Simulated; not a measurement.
# Bi2Pr2Br2Se4, a composed functional +U: a self-consistent calculation at fixed positions

Program: an electronic-structure code (development build), plane waves with its own PAW datasets. The cell is a known structure type with other elements put in, then strained and with its atoms displaced. It was generated, and needn't be a real material.

## Input

Lengths are in Å, energies in eV and positions fractional. Keys for the starting density, mixing and convergence are left out.

```yaml
crystal:
  lattice:
    - [-0.012029, 4.208655, -0.005531]
    - [6.715108, -2.123783, -0.081986]
    - [0.310217, 0.012674, -9.873673]
  atoms:
    - { symbol: Bi, position: [0.254861, 0.544606, 0.318451] }
    - { symbol: Bi, position: [0.725081, 0.433011, 0.685617] }
    - { symbol: Pr, position: [0.995871, 0.000639, 0.490128] }
    - { symbol: Pr, position: [0.007796, 0.995848, 0.994447] }
    - { symbol: Br, position: [0.58867, 0.284532, 0.066568] }
    - { symbol: Br, position: [0.348474, 0.706798, 0.932224] }
    - { symbol: Se, position: [0.91465, 0.828072, 0.261901] }
    - { symbol: Se, position: [0.105066, 0.174005, 0.741486] }
    - { symbol: Se, position: [0.326073, 0.734428, 0.534482] }
    - { symbol: Se, position: [0.613953, 0.29367, 0.448289] }
kpoints:
  mp_grid: { grid: [5, 3, 2], shift: [0.5, 0.0, 0.0] }
magnetization:
  spin_polarized: false
scf:
  occupations: { method: fermi_dirac, width: 0.021 }
hamiltonian:
  pseudopotentials: { kind: paw }
  xc: { exchange: pbe, correlation: pbe }
  hubbard:
    projectors: all-electron-ortho-atomic
    sites: [{ species: Pr, l: f, u_eff: 6.76 }]
basis:
  ecutwfc: 420
```

## Result

- Free energy: -66108.5680 eV per cell, -6610.8568 eV per atom (its zero depends on the PAW datasets)
- Energy extrapolated to zero smearing: -66108.5614 eV per cell
- Valence electrons: 134
- k-points at the start of the run: 16
- Spin: not polarised

Electrons near each atom are the smooth valence density's integral over a sphere (radii in Å: Bi 1.40, Pr 1.40, Br 1.40, Se 1.40). The spheres may overlap, only waves up to 11 Å⁻¹ are summed, and the values aren't ionic charges.

| Atom | Electrons |
|---|---|
| Bi 1 | 12.79 |
| Bi 2 | 12.81 |
| Pr 3 | 10.61 |
| Pr 4 | 10.40 |
| Br 5 | 6.12 |
| Br 6 | 6.11 |
| Se 7 | 15.25 |
| Se 8 | 15.23 |
| Se 9 | 15.26 |
| Se 10 | 15.22 |

Eigenvalues of the Hubbard occupation matrices (for one spin):

- Pr 3 4f: 0.00 0.01 0.01 0.01 0.01 0.03 1.00
- Pr 4 4f: 0.00 0.00 0.01 0.01 0.01 0.02 1.00

Long-wave Fourier components of the smooth valence density, as its integral over the cell times exp(-iG·r), in electrons:

| h k l | d, Å | Re | Im |
|---|---|---|---|
| 0 0 1 | 9.869 | -31.0 | -1.72 |
| 0 1 0 | 6.703 | 2.58 | -1.11 |
| 0 1 1 | 5.662 | 31.8 | 0.39 |
| 0 1 -1 | 5.435 | -10.1 | -1.14 |
| 0 0 2 | 4.934 | 5.56 | 5.30 |
| 0 1 2 | 4.060 | 9.66 | 2.38 |
| 1 -1 0 | 4.022 | 12.6 | -6.91 |
| 1 0 0 | 4.009 | 13.0 | -5.84 |
| 0 1 -2 | 3.893 | 11.8 | 3.57 |
| 1 -1 -1 | 3.739 | 14.5 | 3.36 |
| 1 0 1 | 3.735 | 12.1 | 1.61 |
| 1 -1 1 | 3.711 | 9.65 | 1.84 |
| 1 0 -1 | 3.694 | 4.82 | 1.67 |
| 0 2 0 | 3.352 | -14.8 | 5.81 |

A later search on this cell and these settings reached a lower state, so the state above isn't the ground state.
